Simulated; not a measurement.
# Ca2Ir2O6, a composed functional: a self-consistent calculation at fixed positions

Program: an electronic-structure code (development build), plane waves with its own PAW datasets. The cell matches entry 9010361 of the Crystallography Open Database, at 0.967 times its volume per atom.

## Input

Lengths are in Å, energies in eV and positions fractional. Keys for the starting density, mixing and convergence are left out.

```yaml
crystal:
  lattice:
    - [1.55434243, 4.88623471, 0.0]
    - [1.55434243, -4.88623471, 0.0]
    - [0.0, 0.0, -7.22145694]
  atoms:
    - { symbol: Ca, position: [0.2496, 0.7504, 0.75] }
    - { symbol: Ca, position: [0.7504, 0.2496, 0.25] }
    - { symbol: Ir, position: [0.0, 0.0, 0.0] }
    - { symbol: Ir, position: [0.0, 0.0, 0.5] }
    - { symbol: O, position: [0.92512, 0.07488, 0.75] }
    - { symbol: O, position: [0.07488, 0.92512, 0.25] }
    - { symbol: O, position: [0.62673, 0.37327, 0.95006] }
    - { symbol: O, position: [0.37327, 0.62673, 0.45006] }
    - { symbol: O, position: [0.37327, 0.62673, 0.04994] }
    - { symbol: O, position: [0.62673, 0.37327, 0.54994] }
kpoints:
  mp_grid: { grid: [6, 6, 3], shift: [0.5, 0.5, 0.0] }
magnetization:
  spin_polarized: false
scf:
  occupations: { method: fermi_dirac }
  lower_state_search: "off"
hamiltonian:
  pseudopotentials: { kind: paw }
  xc: { exchange: { b88: 0.63, pbe: 0.37 }, correlation: lyp }
basis:
  ecutwfc: 420
```

## Result

- Free energy: -30950.1755 eV per cell, -3095.0176 eV per atom (its zero depends on the PAW datasets)
- Energy extrapolated to zero smearing: -30950.0786 eV per cell
- Valence electrons: 90
- k-points at the start of the run: 24
- Spin: not polarised

Electrons near each atom are the smooth valence density's integral over a sphere (radii in Å: Ca 1.40, Ir 1.40, O 0.95). The spheres may overlap, only waves up to 11 Å⁻¹ are summed, and the values aren't ionic charges.

| Atom | Electrons |
|---|---|
| Ca 1 | 8.69 |
| Ca 2 | 8.69 |
| Ir 3 | 16.61 |
| Ir 4 | 16.61 |
| O 5 | 5.82 |
| O 6 | 5.82 |
| O 7 | 5.76 |
| O 8 | 5.76 |
| O 9 | 5.76 |
| O 10 | 5.76 |

Long-wave Fourier components of the smooth valence density, as its integral over the cell times exp(-iG·r), in electrons:

| h k l | d, Å | Re | Im |
|---|---|---|---|
| 1 -1 0 | 4.886 | 17.5 | 0.00 |
| 1 -1 1 | 4.047 | -1.84 | 0.00 |
| 1 -1 -1 | 4.047 | 1.84 | 0.00 |
| 0 0 2 | 3.611 | 15.9 | 0.00 |
| 0 1 0 | 2.962 | 14.9 | 0.00 |
| 1 0 0 | 2.962 | 14.9 | 0.00 |
| 1 -1 2 | 2.904 | 24.4 | 0.00 |
| 1 -1 -2 | 2.904 | 24.4 | 0.00 |
| 0 1 1 | 2.741 | -2.88 | 0.00 |
| 0 1 -1 | 2.741 | 2.88 | 0.00 |
| 1 0 1 | 2.741 | 2.88 | 0.00 |
| 1 0 -1 | 2.741 | -2.88 | 0.00 |
| 2 -2 0 | 2.443 | 7.07 | 0.00 |
| 2 -2 1 | 2.314 | -7.07 | 0.00 |

This state isn't known to be the ground state.
